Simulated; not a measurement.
# Ce4Au2As4O2, a composed functional: a self-consistent calculation at fixed positions

Program: an electronic-structure code (development build), plane waves with its own PAW datasets. The cell is a known structure type with other elements put in, then strained and with its atoms displaced. It was generated, and needn't be a real material.

## Input

Lengths are in Å, energies in eV and positions fractional. Keys for the starting density, mixing and convergence are left out.

```yaml
crystal:
  lattice:
    - [-0.0077, 4.251433, -0.0054]
    - [7.600359, -2.139454, 0.004481]
    - [-1.042254, 2.137195, -7.551278]
  atoms:
    - { symbol: Ce, position: [0.10729, 0.959816, 0.682804] }
    - { symbol: Ce, position: [0.838315, 0.053804, 0.324423] }
    - { symbol: Ce, position: [0.161907, 0.616908, 0.272722] }
    - { symbol: Ce, position: [0.794306, 0.376125, 0.746285] }
    - { symbol: Au, position: [0.40745, 0.683434, 0.88275] }
    - { symbol: Au, position: [0.564182, 0.292727, 0.137844] }
    - { symbol: As, position: [0.178861, 0.281906, 0.970717] }
    - { symbol: As, position: [0.83108, 0.721916, 0.005424] }
    - { symbol: As, position: [0.552619, 0.645546, 0.537531] }
    - { symbol: As, position: [0.466229, 0.35756, 0.442294] }
    - { symbol: O, position: [0.270883, 0.919569, 0.380192] }
    - { symbol: O, position: [0.688353, 0.084638, 0.643089] }
kpoints:
  mp_grid: { grid: [5, 3, 3], shift: [0.0, 0.5, 0.0] }
magnetization:
  spin_polarized: false
scf:
  occupations: { method: gaussian, width: 0.0408 }
  lower_state_search: "off"
hamiltonian:
  pseudopotentials: { kind: paw }
  xc: { exchange: rpbe, correlation: pbe }
basis:
  ecutwfc: 420
```

## Result

- Free energy: -73266.1479 eV per cell, -6105.5123 eV per atom (its zero depends on the PAW datasets)
- Energy extrapolated to zero smearing: -73266.1326 eV per cell
- Valence electrons: 158
- k-points at the start of the run: 23
- Spin: not polarised

Electrons near each atom are the smooth valence density's integral over a sphere (radii in Å: Ce 1.40, Au 1.40, As 1.40, O 0.95). The spheres may overlap, only waves up to 11 Å⁻¹ are summed, and the values aren't ionic charges.

| Atom | Electrons |
|---|---|
| Ce 1 | 9.39 |
| Ce 2 | 9.35 |
| Ce 3 | 9.41 |
| Ce 4 | 9.47 |
| Au 5 | 18.24 |
| Au 6 | 18.20 |
| As 7 | 14.42 |
| As 8 | 14.60 |
| As 9 | 14.42 |
| As 10 | 14.58 |
| O 11 | 5.70 |
| O 12 | 5.71 |

Long-wave Fourier components of the smooth valence density, as its integral over the cell times exp(-iG·r), in electrons:

| h k l | d, Å | Re | Im |
|---|---|---|---|
| 0 0 1 | 7.548 | 7.30 | -0.31 |
| 0 1 0 | 7.525 | -19.7 | -1.92 |
| 0 1 -1 | 5.735 | 4.00 | -0.38 |
| 0 1 1 | 4.999 | -22.8 | 0.54 |
| 1 -1 1 | 3.992 | -14.3 | 3.77 |
| 1 0 0 | 3.981 | -25.3 | 0.71 |
| 1 -1 0 | 3.913 | 19.2 | -2.65 |
| 1 0 1 | 3.912 | 12.0 | -0.05 |
| 0 0 2 | 3.774 | 19.1 | 7.88 |
| 0 2 0 | 3.763 | -31.7 | -3.60 |
| 0 1 -2 | 3.575 | -0.85 | 11.5 |
| 0 2 -1 | 3.567 | -42.9 | -2.90 |
| 1 -1 2 | 3.240 | 15.9 | 4.45 |
| 1 -2 1 | 3.237 | 25.2 | -1.09 |

This state isn't known to be the ground state.
